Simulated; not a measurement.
# I6Y2, r2SCAN: a self-consistent calculation at fixed positions

Program: an electronic-structure code (development build), plane waves with its own PAW datasets. The cell is strained, with displaced atoms. It was generated, and needn't be a real material.

## Input

Lengths are in Å, energies in eV and positions fractional. Keys for the starting density, mixing and convergence are left out.

```yaml
crystal:
  lattice:
    - [7.372626, 0.004494, -0.002583]
    - [-3.682421, 6.392241, 0.000367]
    - [-3.687418, 2.128256, 6.853628]
  atoms:
    - { symbol: I, position: [0.069442, 0.592201, 0.240457] }
    - { symbol: I, position: [0.428126, 0.249995, 0.253996] }
    - { symbol: I, position: [0.751635, 0.929578, 0.245277] }
    - { symbol: I, position: [0.936288, 0.422675, 0.746325] }
    - { symbol: I, position: [0.585103, 0.767784, 0.755515] }
    - { symbol: I, position: [0.234048, 0.066903, 0.740847] }
    - { symbol: "Y", position: [0.177129, 0.829811, 0.501014] }
    - { symbol: "Y", position: [0.835832, 0.162864, 0.504229] }
kpoints:
  mp_grid: { grid: [3, 3, 3], shift: [0.5, 0.0, 0.0] }
magnetization:
  spin_polarized: false
scf:
  occupations: { method: gaussian, width: 0.0127 }
  lower_state_search: "off"
hamiltonian:
  pseudopotentials: { kind: paw }
  xc: r2scan
basis:
  ecutwfc: 500
```

## Result

- Free energy: -52900.4833 eV per cell, -6612.5604 eV per atom (its zero depends on the PAW datasets)
- Energy extrapolated to zero smearing: -52900.4833 eV per cell
- Valence electrons: 124
- k-points at the start of the run: 14
- Spin: not polarised

Electrons near each atom are the smooth valence density's integral over a sphere (radii in Å: I 1.40, Y 1.40). The spheres may overlap, only waves up to 11 Å⁻¹ are summed, and the values aren't ionic charges.

| Atom | Electrons |
|---|---|
| I 1 | 15.17 |
| I 2 | 15.17 |
| I 3 | 15.15 |
| I 4 | 15.18 |
| I 5 | 15.19 |
| I 6 | 15.19 |
| Y 7 | 8.81 |
| Y 8 | 8.81 |

Long-wave Fourier components of the smooth valence density, as the integral over the cell of the density times exp(-iG·r), in electrons:

| h k l | d, Å | Re | Im |
|---|---|---|---|
| 0 0 1 | 6.853 | -17.9 | 0.24 |
| 0 1 0 | 6.106 | 11.7 | 1.58 |
| 1 0 0 | 6.101 | 10.9 | 0.34 |
| 1 -1 -1 | 6.098 | 12.4 | 0.98 |
| 1 0 -1 | 5.429 | -10.7 | -0.74 |
| 0 1 1 | 5.429 | -10.8 | 2.91 |
| 1 -1 0 | 5.422 | -11.4 | 0.35 |
| 0 1 -1 | 4.006 | -5.69 | 0.56 |
| 1 -1 -2 | 4.004 | -3.75 | -1.31 |
| 1 0 1 | 4.003 | -3.32 | 3.20 |
| 1 1 0 | 3.692 | -22.0 | 1.40 |
| 1 -2 -1 | 3.688 | -24.6 | -1.93 |
| 2 -1 -1 | 3.686 | -21.0 | -1.35 |
| 1 0 -2 | 3.459 | 4.66 | 2.43 |

This state isn't known to be the ground state.
